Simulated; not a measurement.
# C3H3, a composed functional: a self-consistent calculation at fixed positions

Program: an electronic-structure code (development build), plane waves with its own PAW datasets. The system is an isolated atom, molecule or cluster in a periodic box.

## Input

Lengths are in Å, energies in eV and positions fractional. Keys for the starting density, mixing and convergence are left out.

```yaml
crystal:
  lattice:
    - [9.172628, 0.0, 0.0]
    - [0.0, 11.633586, 0.0]
    - [0.0, 0.0, 12.347483]
  atoms:
    - { symbol: C, position: [0.505435803, 0.474480588, 0.414339634] }
    - { symbol: C, position: [0.487570523, 0.536687599, 0.497550728] }
    - { symbol: C, position: [0.460098191, 0.612293201, 0.580329707], spin: 1.0 }
    - { symbol: H, position: [0.502760339, 0.500180891, 0.337790269] }
    - { symbol: H, position: [0.539901809, 0.387706799, 0.432008326] }
    - { symbol: H, position: [0.471254188, 0.580531914, 0.662209731] }
kpoints:
  mp_grid: { grid: [1, 1, 1], shift: [0.0, 0.0, 0.0] }
magnetization:
  spin_polarized: true
scf:
  occupations: { method: fermi_dirac }
hamiltonian:
  pseudopotentials: { kind: paw }
  xc: { exchange: r2scan, correlation: pbe }
basis:
  ecutwfc: 500
```

## Result

- Free energy: -798.7034 eV per cell, -133.1172 eV per atom (its zero depends on the PAW datasets)
- Energy extrapolated to zero smearing: -798.7034 eV per cell
- Valence electrons: 15
- k-points at the start of the run: 1
- Spin: collinear
- Total spin moment of the cell: about 1.0 μB

Electrons near each atom are the smooth valence density's integral over a sphere (radii in Å: C 1.06, H 0.66). The spheres may overlap, only waves up to 11 Å⁻¹ are summed, and the values aren't ionic charges. The spin moments are the program's own, from other spheres that don't overlap.

| Atom | Electrons | Spin moment, μB |
|---|---|---|
| C 1 | 4.84 | 0.08 |
| C 2 | 4.53 | -0.10 |
| C 3 | 4.12 | 0.17 |
| H 4 | 0.99 | -0.01 |
| H 5 | 0.87 | -0.01 |
| H 6 | 0.84 | 0.00 |

Long-wave Fourier components of the smooth valence density, as its integral over the cell times exp(-iG·r), in electrons:

| h k l | d, Å | Re | Im |
|---|---|---|---|
| 0 0 1 | 12.348 | -12.6 | -0.51 |
| 0 1 0 | 11.634 | -13.0 | 2.75 |
| 1 0 0 | 9.173 | -13.9 | -1.08 |
| 0 1 1 | 8.467 | 8.75 | -1.33 |
| 0 1 -1 | 8.467 | 13.0 | -3.23 |
| 1 0 1 | 7.363 | 12.4 | 1.45 |
| 1 0 -1 | 7.363 | 10.9 | 0.35 |
| 1 1 0 | 7.203 | 13.0 | -1.66 |
| 1 -1 0 | 7.203 | 11.2 | 3.30 |
| 1 1 1 | 6.222 | -9.48 | 0.72 |
| 1 1 -1 | 6.222 | -12.2 | 2.03 |
| 1 -1 1 | 6.222 | -11.9 | -3.98 |
| 1 -1 -1 | 6.222 | -6.84 | -1.51 |
| 0 0 2 | 6.174 | 6.97 | 0.81 |

This state isn't known to be the ground state.
